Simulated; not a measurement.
# InAg2Tm, PBE: a self-consistent calculation at fixed positions

Program: an electronic-structure code (development build), plane waves with its own PAW datasets. The cell is strained, with displaced atoms. It was generated, and needn't be a real material.

## Input

Lengths are in Å, energies in eV and positions fractional. Keys for the starting density, mixing and convergence are left out.

```yaml
crystal:
  lattice:
    - [0.014357, 3.464231, 3.481734]
    - [3.353113, 0.125697, 3.370394]
    - [3.517465, 3.517243, -0.038655]
  atoms:
    - { symbol: In, position: [0.000614, 0.038033, 0.998163] }
    - { symbol: Ag, position: [0.188574, 0.360576, 0.310151] }
    - { symbol: Ag, position: [0.79881, 0.682611, 0.740403] }
    - { symbol: Tm, position: [0.541427, 0.436349, 0.513465] }
kpoints:
  mp_grid: { grid: [5, 5, 5], shift: [0.5, 0.5, 0.5] }
magnetization:
  spin_polarized: true
scf:
  occupations: { method: fermi_dirac }
hamiltonian:
  pseudopotentials: { kind: paw }
  xc: pbe
basis:
  ecutwfc: 420
```

## Result

- Free energy: -33690.3578 eV per cell, -8422.5895 eV per atom (its zero depends on the PAW datasets)
- Energy extrapolated to zero smearing: -33690.2317 eV per cell
- Valence electrons: 74
- k-points at the start of the run: 63
- Spin: collinear
- Total spin moment of the cell: about 1.4 μB

Electrons near each atom are the smooth valence density's integral over a sphere (radii in Å: In 1.40, Ag 1.40, Tm 1.40). The spheres may overlap, only waves up to 11 Å⁻¹ are summed, and the values aren't ionic charges. The spin moments are the program's own, from other spheres that don't overlap.

| Atom | Electrons | Spin moment, μB |
|---|---|---|
| In 1 | 11.69 | 0.00 |
| Ag 2 | 18.32 | 0.00 |
| Ag 3 | 18.31 | 0.00 |
| Tm 4 | 21.00 | 1.35 |

Long-wave Fourier components of the smooth valence density, as its integral over the cell times exp(-iG·r), in electrons:

| h k l | d, Å | Re | Im |
|---|---|---|---|
| 0 0 1 | 4.062 | -15.2 | 2.68 |
| 1 1 1 | 4.002 | 3.12 | -6.31 |
| 1 0 0 | 3.979 | 1.97 | 5.03 |
| 0 1 0 | 3.810 | -22.9 | -6.97 |
| 1 1 0 | 3.442 | -1.90 | 2.91 |
| 1 0 1 | 3.424 | -2.81 | -2.39 |
| 0 1 1 | 3.422 | 5.51 | 9.03 |
| 1 1 2 | 2.487 | 35.6 | -8.63 |
| 1 0 -1 | 2.483 | 37.6 | 1.04 |
| 2 1 1 | 2.456 | 40.1 | -8.75 |
| 0 1 -1 | 2.400 | 37.3 | 5.33 |
| 1 2 1 | 2.375 | 27.7 | -1.00 |
| 1 -1 0 | 2.359 | 28.6 | -4.69 |
| 0 1 2 | 2.117 | 6.57 | -10.6 |

This state isn't known to be the ground state. An open f shell has many self-consistent states, and a run often ends in a higher one.
